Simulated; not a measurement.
# BH3, a composed functional: a self-consistent calculation at fixed positions

Program: an electronic-structure code (development build), plane waves with its own PAW datasets. The system is an isolated atom, molecule or cluster in a periodic box.

## Input

Lengths are in Å, energies in eV and positions fractional. Keys for the starting density, mixing and convergence are left out.

```yaml
crystal:
  lattice:
    - [11.219376, 0.0, 0.0]
    - [0.0, 10.812157, 0.0]
    - [0.0, 0.0, 11.477994]
  atoms:
    - { symbol: B, position: [0.500940669, 0.490302972, 0.523401593], spin: 1.0 }
    - { symbol: H, position: [0.570071641, 0.442474999, 0.576915893] }
    - { symbol: H, position: [0.497515483, 0.47848337, 0.423084107] }
    - { symbol: H, position: [0.429928359, 0.557525001, 0.572347781] }
kpoints:
  mp_grid: { grid: [1, 1, 1], shift: [0.0, 0.0, 0.0] }
magnetization:
  spin_polarized: true
scf:
  occupations: { method: gaussian, width: 0.0199 }
hamiltonian:
  pseudopotentials: { kind: paw }
  xc:
    exchange: { pbe: { weight: 1.0, kappa: 0.764, mu: 0.1678 } }
    correlation: pbe
basis:
  ecutwfc: 420
total_charge: 1
```

## Result

- Free energy: -188.7114 eV per cell, -47.1779 eV per atom (its zero depends on the PAW datasets)
- Energy extrapolated to zero smearing: -188.7114 eV per cell
- Valence electrons: 5
- k-points at the start of the run: 1
- Spin: collinear
- Total spin moment of the cell: about 1.0 μB

Electrons near each atom are the smooth valence density's integral over a sphere (radii in Å: B 1.15, H 0.66). The spheres may overlap, only waves up to 11 Å⁻¹ are summed, and the values aren't ionic charges. The spin moments are the program's own, from other spheres that don't overlap.

| Atom | Electrons | Spin moment, μB |
|---|---|---|
| B 1 | 2.99 | 0.06 |
| H 2 | 0.80 | 0.04 |
| H 3 | 0.74 | 0.07 |
| H 4 | 0.58 | 0.25 |

Long-wave Fourier components of the smooth valence density, as its integral over the cell times exp(-iG·r), in electrons:

| h k l | d, Å | Re | Im |
|---|---|---|---|
| 0 0 1 | 11.478 | -4.53 | 0.67 |
| 1 0 0 | 11.219 | -4.68 | 0.07 |
| 0 1 0 | 10.812 | -4.71 | -0.31 |
| 1 0 1 | 8.023 | 4.16 | -0.64 |
| 1 0 -1 | 8.023 | 4.32 | 0.54 |
| 0 1 1 | 7.870 | 4.28 | -0.33 |
| 0 1 -1 | 7.870 | 4.25 | 0.89 |
| 1 1 0 | 7.785 | 4.65 | 0.24 |
| 1 -1 0 | 7.785 | 4.17 | -0.36 |
| 1 1 1 | 6.443 | -4.15 | 0.41 |
| 1 1 -1 | 6.443 | -4.27 | -0.85 |
| 1 -1 1 | 6.443 | -3.70 | 0.75 |
| 1 -1 -1 | 6.443 | -3.87 | -0.13 |
| 0 0 2 | 5.739 | 3.29 | -1.11 |

This state isn't known to be the ground state.
